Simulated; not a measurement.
# Ni3S2Ge2, PBE +U: a self-consistent calculation at fixed positions

Program: an electronic-structure code (development build), plane waves with its own PAW datasets. The cell is a known structure type with other elements put in, then strained and with its atoms displaced. It was generated, and needn't be a real material.

## Input

Lengths are in Å, energies in eV and positions fractional. Keys for the starting density, mixing and convergence are left out.

```yaml
crystal:
  lattice:
    - [2.684142, 4.382283, -0.120375]
    - [-2.610405, 4.339711, -0.1071]
    - [-0.035834, -3.018679, 4.332685]
  atoms:
    - { symbol: Ni, position: [0.997381, 0.00828, 0.495908] }
    - { symbol: Ni, position: [0.49775, 0.001292, 0.525732] }
    - { symbol: Ni, position: [0.981697, 0.512761, 0.500481] }
    - { symbol: S, position: [0.283904, 0.297903, 0.844009] }
    - { symbol: S, position: [0.71289, 0.69755, 0.150208] }
    - { symbol: Ge, position: [0.495158, 0.50188, 0.510551] }
    - { symbol: Ge, position: [0.991767, 0.011116, 0.014655] }
kpoints:
  mp_grid: { grid: [4, 4, 4], shift: [0.0, 0.0, 0.5] }
magnetization:
  spin_polarized: true
  magnetic_field: 11.71
scf:
  occupations: { method: fermi_dirac }
hamiltonian:
  pseudopotentials: { kind: paw }
  xc: pbe
  hubbard: { projectors: atomic, sites: [{ species: Ni, l: d, u_eff: 5.74 }] }
total_charge: 1
basis:
  ecutwfc: 420
```

## Result

- Free energy: -27921.6486 eV per cell, -3988.8069 eV per atom (its zero depends on the PAW datasets)
- Energy extrapolated to zero smearing: -27921.5952 eV per cell
- Valence electrons: 93
- k-points at the start of the run: 32
- Spin: collinear, with every site's spin moment under 0.01 μB

Electrons near each atom are the smooth valence density's integral over a sphere (radii in Å: Ni 1.38, S 1.32, Ge 1.40). The spheres may overlap, only waves up to 11 Å⁻¹ are summed, and the values aren't ionic charges.

| Atom | Electrons |
|---|---|
| Ni 1 | 18.28 |
| Ni 2 | 18.23 |
| Ni 3 | 18.37 |
| S 4 | 5.74 |
| S 5 | 5.59 |
| Ge 6 | 12.64 |
| Ge 7 | 12.59 |

Long-wave Fourier components of the smooth valence density, as its integral over the cell times exp(-iG·r), in electrons:

| h k l | d, Å | Re | Im |
|---|---|---|---|
| 0 0 1 | 4.253 | -41.9 | 1.94 |
| 1 0 0 | 4.250 | 13.7 | 2.04 |
| 0 1 0 | 4.207 | 13.1 | -0.37 |
| 1 1 -1 | 4.190 | 14.7 | 4.01 |
| 1 0 -1 | 3.764 | -0.33 | 3.63 |
| 0 1 -1 | 3.713 | -0.05 | -1.43 |
| 1 1 0 | 3.513 | 0.62 | -1.25 |
| 1 -1 0 | 2.647 | 9.05 | -0.47 |
| 1 1 -2 | 2.640 | 8.46 | -3.05 |
| 1 0 1 | 2.576 | 7.30 | -4.40 |
| 0 1 1 | 2.573 | 7.10 | -0.56 |
| 2 1 -1 | 2.564 | 8.45 | 2.36 |
| 1 2 -1 | 2.529 | 8.16 | 4.68 |
| 1 0 -2 | 2.256 | 9.70 | -2.28 |

This state isn't known to be the ground state.
